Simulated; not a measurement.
# Na4Mg2Sn2Ge, a composed functional: a self-consistent calculation at fixed positions

Program: an electronic-structure code (development build), plane waves with its own PAW datasets. The cell is a crystal's, with a point defect. It was generated, and needn't be a real material.

## Input

Lengths are in Å, energies in eV and positions fractional. Keys for the starting density, mixing and convergence are left out.

```yaml
crystal:
  lattice:
    - [5.10018, 0.058758, 0.109306]
    - [-2.499204, 4.58237, -0.01019]
    - [0.218564, 0.10266, 10.630058]
  atoms:
    - { symbol: Na, position: [0.341003, 0.667901, 0.584809] }
    - { symbol: Na, position: [0.646466, 0.325413, 0.073851] }
    - { symbol: Na, position: [0.339832, 0.668088, 0.924028] }
    - { symbol: Na, position: [0.665416, 0.342736, 0.42012] }
    - { symbol: Mg, position: [0.998068, 0.987221, 0.247214] }
    - { symbol: Mg, position: [0.024218, 0.015834, 0.756819] }
    - { symbol: Sn, position: [0.321529, 0.649459, 0.250567] }
    - { symbol: Sn, position: [0.669816, 0.342855, 0.757097] }
    - { symbol: Ge, position: [0.063415, 0.912554, 0.992555] }
kpoints:
  mp_grid: { grid: [4, 4, 2], shift: [0.0, 0.0, 0.5] }
magnetization:
  spin_polarized: false
scf:
  occupations: { method: gaussian, width: 0.2197 }
  lower_state_search: "off"
hamiltonian:
  pseudopotentials: { kind: paw }
  xc:
    exchange: { pbe: { weight: 1.0, kappa: 1.292, mu: 0.1923 } }
    correlation: pbe
basis:
  ecutwfc: 420
```

## Result

- Free energy: -26080.4765 eV per cell, -2897.8307 eV per atom (its zero depends on the PAW datasets)
- Energy extrapolated to zero smearing: -26080.4349 eV per cell
- Valence electrons: 98
- k-points at the start of the run: 16
- Spin: not polarised

Electrons near each atom are the smooth valence density's integral over a sphere (radii in Å: Na 1.40, Mg 1.40, Sn 1.40, Ge 1.40). The spheres may overlap, only waves up to 11 Å⁻¹ are summed, and the values aren't ionic charges.

| Atom | Electrons |
|---|---|
| Na 1 | 8.22 |
| Na 2 | 8.29 |
| Na 3 | 8.40 |
| Na 4 | 8.21 |
| Mg 5 | 8.83 |
| Mg 6 | 8.88 |
| Sn 7 | 12.20 |
| Sn 8 | 12.20 |
| Ge 9 | 12.79 |

Long-wave Fourier components of the smooth valence density, as its integral over the cell times exp(-iG·r), in electrons:

| h k l | d, Å | Re | Im |
|---|---|---|---|
| 0 0 1 | 10.621 | 15.1 | 0.94 |
| 0 0 2 | 5.311 | -10.7 | 2.57 |
| 0 1 0 | 4.610 | -1.02 | 5.81 |
| 1 0 0 | 4.502 | 0.72 | -6.17 |
| 1 -1 0 | 4.419 | -0.49 | -10.7 |
| 0 1 1 | 4.258 | 16.5 | 6.02 |
| 1 0 1 | 4.215 | 4.87 | -4.68 |
| 0 1 -1 | 4.201 | 4.44 | 4.39 |
| 1 -1 1 | 4.120 | 12.6 | -9.57 |
| 1 0 -1 | 4.079 | 14.7 | -4.35 |
| 1 -1 -1 | 4.041 | 0.91 | -9.52 |
| 0 0 3 | 3.541 | 9.95 | 1.67 |
| 1 0 2 | 3.515 | -6.40 | -0.89 |
| 0 1 2 | 3.514 | -2.69 | 5.70 |

This state isn't known to be the ground state.
